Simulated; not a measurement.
# NdP2Os2, r2SCAN: a self-consistent calculation at fixed positions

Program: an electronic-structure code (development build), plane waves with its own PAW datasets. The cell is a known structure type with other elements put in, then strained and with its atoms displaced. It was generated, and needn't be a real material.

## Input

Lengths are in Å, energies in eV and positions fractional. Keys for the starting density, mixing and convergence are left out.

```yaml
crystal:
  lattice:
    - [-0.136629, 3.866863, 0.062346]
    - [4.105608, -0.136629, -0.036378]
    - [2.028144, 1.7903, -4.725014]
  atoms:
    - { symbol: Nd, position: [0.010333, 0.011014, 0.982642] }
    - { symbol: P, position: [0.382008, 0.370746, 0.245265] }
    - { symbol: P, position: [0.611342, 0.632538, 0.753824] }
    - { symbol: Os, position: [0.752037, 0.246722, 0.503974] }
    - { symbol: Os, position: [0.260846, 0.775876, 0.485085] }
kpoints:
  mp_grid: { grid: [5, 5, 4], shift: [0.0, 0.5, 0.0] }
magnetization:
  spin_polarized: false
scf:
  occupations: { method: fermi_dirac }
  lower_state_search: standard
hamiltonian:
  pseudopotentials: { kind: paw }
  xc: r2scan
basis:
  ecutwfc: 500
```

## Result

- Free energy: -31659.7642 eV per cell, -6331.9528 eV per atom (its zero depends on the PAW datasets)
- Energy extrapolated to zero smearing: -31659.6456 eV per cell
- Valence electrons: 56
- k-points at the start of the run: 51
- Spin: not polarised

Electrons near each atom are the smooth valence density's integral over a sphere (radii in Å: Nd 1.40, P 1.39, Os 1.40). The spheres may overlap, only waves up to 11 Å⁻¹ are summed, and the values aren't ionic charges.

| Atom | Electrons |
|---|---|
| Nd 1 | 11.75 |
| P 2 | 5.67 |
| P 3 | 5.59 |
| Os 4 | 15.50 |
| Os 5 | 15.51 |

Long-wave Fourier components of the smooth valence density, as its integral over the cell times exp(-iG·r), in electrons:

| h k l | d, Å | Re | Im |
|---|---|---|---|
| 0 0 1 | 4.736 | -15.1 | 0.23 |
| 0 1 1 | 3.784 | 3.79 | 0.39 |
| 0 1 0 | 3.739 | 6.90 | -0.69 |
| 1 0 0 | 3.613 | 3.78 | -0.58 |
| 1 0 1 | 3.535 | 4.02 | 0.28 |
| 1 -1 0 | 2.910 | -8.21 | -0.42 |
| 1 1 1 | 2.718 | -7.94 | 1.19 |
| 0 1 2 | 2.521 | 6.04 | 0.75 |
| 1 -1 -1 | 2.519 | 20.2 | -0.58 |
| 1 0 -1 | 2.482 | 7.46 | -0.92 |
| 0 1 -1 | 2.481 | 4.17 | -0.66 |
| 1 -1 1 | 2.441 | 18.7 | 1.45 |
| 1 0 2 | 2.407 | 7.20 | 0.78 |
| 1 1 0 | 2.369 | 17.8 | -2.11 |

This state isn't known to be the ground state.
